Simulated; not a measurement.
# Nb2S2C, r2SCAN: a self-consistent calculation at fixed positions

Program: an electronic-structure code (development build), plane waves with its own PAW datasets. The cell is strained, with displaced atoms. It was generated, and needn't be a real material.

## Input

Lengths are in Å, energies in eV and positions fractional. Keys for the starting density, mixing and convergence are left out.

```yaml
crystal:
  lattice:
    - [3.31084, -0.063445, 0.004437]
    - [-1.710365, 2.767613, -0.028132]
    - [0.011601, -0.078234, 8.724878]
  atoms:
    - { symbol: Nb, position: [0.325255, 0.659019, 0.154373] }
    - { symbol: Nb, position: [0.620272, 0.27832, 0.864934] }
    - { symbol: S, position: [0.32152, 0.632655, 0.665768] }
    - { symbol: S, position: [0.653063, 0.32586, 0.327059] }
    - { symbol: C, position: [0.023474, 0.983031, 0.99796] }
kpoints:
  mp_grid: { grid: [6, 7, 2], shift: [0.0, 0.0, 0.5] }
magnetization:
  spin_polarized: false
scf:
  occupations: { method: cold, width: 0.1359 }
  lower_state_search: "off"
hamiltonian:
  pseudopotentials: { kind: paw }
  xc: r2scan
basis:
  ecutwfc: 500
```

## Result

- Free energy: -11195.0720 eV per cell, -2239.0144 eV per atom (its zero depends on the PAW datasets)
- Energy extrapolated to zero smearing: -11195.0715 eV per cell
- Valence electrons: 42
- k-points at the start of the run: 42
- Spin: not polarised

Electrons near each atom are the smooth valence density's integral over a sphere (radii in Å: Nb 1.40, S 1.32, C 1.06). The spheres may overlap, only waves up to 11 Å⁻¹ are summed, and the values aren't ionic charges.

| Atom | Electrons |
|---|---|
| Nb 1 | 11.60 |
| Nb 2 | 11.59 |
| S 3 | 5.36 |
| S 4 | 5.59 |
| C 5 | 4.01 |

Long-wave Fourier components of the smooth valence density, as the integral over the cell of the density times exp(-iG·r), in electrons:

| h k l | d, Å | Re | Im |
|---|---|---|---|
| 0 0 1 | 8.724 | 13.0 | -0.95 |
| 0 0 2 | 4.362 | -5.61 | 0.41 |
| 0 0 3 | 2.908 | -4.41 | 2.60 |
| 1 -1 0 | 2.881 | -6.61 | -0.33 |
| 1 0 0 | 2.783 | -7.47 | -1.77 |
| 1 -1 1 | 2.745 | 3.69 | -0.79 |
| 0 1 0 | 2.734 | -4.67 | -0.98 |
| 1 -1 -1 | 2.727 | -5.51 | -1.35 |
| 1 0 -1 | 2.657 | 2.84 | 0.21 |
| 1 0 1 | 2.646 | -5.35 | -1.15 |
| 0 1 -1 | 2.623 | -4.57 | -2.20 |
| 0 1 1 | 2.595 | 5.94 | 0.78 |
| 1 -1 2 | 2.417 | 14.6 | -1.85 |
| 1 -1 -2 | 2.392 | -6.88 | -1.01 |

This state isn't known to be the ground state.
